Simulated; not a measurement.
# Ge2Au2Gd2, PBE0: a self-consistent calculation at fixed positions

Program: an electronic-structure code (development build), plane waves with its own PAW datasets. The cell is a known structure type with other elements put in, at an estimated volume. It was generated, and needn't be a real material.

## Input

Lengths are in Å, energies in eV and positions fractional. Keys for the starting density, mixing and convergence are left out.

```yaml
crystal:
  lattice:
    - [4.50851, 0.0, 0.0]
    - [-2.254255, 3.904486, 0.0]
    - [0.0, 0.0, 7.448086]
  atoms:
    - { symbol: Ge, position: [0.3333, 0.6667, 0.48], spin: 0.0 }
    - { symbol: Ge, position: [0.6666, 0.3333, 0.98], spin: 0.0 }
    - { symbol: Au, position: [0.3333, 0.6667, 0.046], spin: 0.0 }
    - { symbol: Au, position: [0.6666, 0.3333, 0.546], spin: 0.0 }
    - { symbol: Gd, position: [0.0, 0.0, 0.0], spin: 4.9 }
    - { symbol: Gd, position: [0.0, 0.0, 0.5], spin: 4.9 }
  symmetry: { detect: false, time_reversal: true }
kpoints:
  mp_grid: { grid: [3, 3, 1], shift: [0, 0, 0] }
magnetization:
  spin_polarized: true
scf:
  occupations: { method: fermi_dirac }
hamiltonian:
  pseudopotentials: { kind: paw }
  xc: pbe0
basis:
  ecutwfc: 420
```

## Result

The hybrid ran on the mesh above. Its free energy and density were then corrected to a 5×5×3 mesh, by adding the change that a PBE run showed between the two meshes.

- Free energy: -53553.8256 eV per cell, -8925.6376 eV per atom (its zero depends on the PAW datasets)
- Valence electrons: 102
- k-points at the start of the run: 5
- Spin: collinear
- Total spin moment of the cell: about 14.4 μB

Electrons near each atom are the smooth valence density's integral over a sphere (radii in Å: Ge 1.40, Au 1.40, Gd 1.40). The spheres may overlap, only waves up to 11 Å⁻¹ are summed, and the values aren't ionic charges. The spin moments are the program's own, from other spheres that don't overlap.

| Atom | Electrons | Spin moment, μB |
|---|---|---|
| Ge 1 | 13.26 | -0.12 |
| Ge 2 | 13.26 | -0.12 |
| Au 3 | 18.22 | -0.04 |
| Au 4 | 18.22 | -0.04 |
| Gd 5 | 16.22 | 7.08 |
| Gd 6 | 16.21 | 7.08 |

Long-wave Fourier components of the smooth valence density, as its integral over the cell times exp(-iG·r), in electrons:

| h k l | d, Å | Re | Im |
|---|---|---|---|
| 0 1 0 | 3.905 | -0.12 | 0.00 |
| 1 0 0 | 3.905 | -0.14 | -0.01 |
| 1 -1 0 | 3.905 | -0.16 | -0.01 |
| 0 0 2 | 3.724 | 68.6 | -9.65 |
| 0 1 1 | 3.458 | 8.70 | 3.83 |
| 0 1 -1 | 3.458 | -8.70 | 3.83 |
| 1 0 1 | 3.458 | -8.70 | -3.83 |
| 1 0 -1 | 3.458 | 8.71 | -3.83 |
| 1 -1 1 | 3.458 | 8.70 | 3.83 |
| 1 -1 -1 | 3.458 | -8.71 | 3.83 |
| 0 1 2 | 2.695 | 1.40 | 3.46 |
| 0 1 -2 | 2.695 | 1.40 | -3.46 |
| 1 0 2 | 2.695 | 1.39 | 3.46 |
| 1 0 -2 | 2.695 | 1.38 | -3.47 |

This state isn't known to be the ground state.
